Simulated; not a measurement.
# S4Cs2Fe2, RPBE: a self-consistent calculation at fixed positions

Program: an electronic-structure code (development build), plane waves with its own PAW datasets. The cell matches entry 1534325 of the Crystallography Open Database, at 0.982 times its volume per atom.

## Input

Lengths are in Å, energies in eV and positions fractional. Keys for the starting density, mixing and convergence are left out.

```yaml
crystal:
  lattice:
    - [-3.54388338, 5.92469704, 2.69394782]
    - [3.54388338, -5.92469704, 2.69394782]
    - [3.54388338, 5.92469704, -2.69394782]
  atoms:
    - { symbol: S, position: [0.0, 0.244, 0.244] }
    - { symbol: S, position: [0.0, 0.756, 0.756] }
    - { symbol: Cs, position: [0.329, 0.0, 0.329] }
    - { symbol: Cs, position: [0.671, 0.0, 0.671] }
    - { symbol: Fe, position: [0.242, 0.242, 0.0] }
    - { symbol: Fe, position: [0.758, 0.758, 0.0] }
    - { symbol: S, position: [0.651, 0.5, 0.151] }
    - { symbol: S, position: [0.349, 0.5, 0.849] }
kpoints:
  mp_grid: { grid: [4, 4, 3], shift: [0.0, 0.5, 0.0] }
magnetization:
  spin_polarized: false
scf:
  occupations: { method: gaussian, width: 0.0452 }
  lower_state_search: "off"
hamiltonian:
  pseudopotentials: { kind: paw }
  xc: rpbe
basis:
  ecutwfc: 420
```

## Result

- Free energy: -23959.1877 eV per cell, -2994.8985 eV per atom (its zero depends on the PAW datasets)
- Energy extrapolated to zero smearing: -23959.1832 eV per cell
- Valence electrons: 74
- k-points at the start of the run: 24
- Spin: not polarised

Electrons near each atom are the smooth valence density's integral over a sphere (radii in Å: S 1.32, Cs 1.40, Fe 1.40). The spheres may overlap, only waves up to 11 Å⁻¹ are summed, and the values aren't ionic charges.

| Atom | Electrons |
|---|---|
| S 1 | 5.41 |
| S 2 | 5.41 |
| Cs 3 | 6.71 |
| Cs 4 | 6.71 |
| Fe 5 | 16.10 |
| Fe 6 | 16.10 |
| S 7 | 5.36 |
| S 8 | 5.36 |

Long-wave Fourier components of the smooth valence density, as its integral over the cell times exp(-iG·r), in electrons:

| h k l | d, Å | Re | Im |
|---|---|---|---|
| 0 0 1 | 6.083 | 29.0 | 0.00 |
| 1 -1 0 | 6.083 | 29.0 | 0.00 |
| 1 -1 1 | 5.925 | 28.4 | 0.00 |
| 0 1 -1 | 4.905 | -0.35 | 0.00 |
| 1 0 0 | 4.905 | -0.35 | 0.00 |
| 0 1 0 | 4.289 | 3.57 | 0.00 |
| 1 0 -1 | 4.289 | 3.57 | 0.00 |
| 1 -1 -1 | 3.544 | 32.6 | 0.00 |
| 0 1 -2 | 3.474 | -0.62 | 0.00 |
| 1 0 1 | 3.474 | -0.62 | 0.00 |
| 1 -2 1 | 3.474 | -0.62 | 0.00 |
| 2 -1 0 | 3.474 | -0.62 | 0.00 |
| 1 -1 2 | 3.450 | 26.1 | 0.00 |
| 2 -2 1 | 3.450 | 26.1 | 0.00 |

This state isn't known to be the ground state.
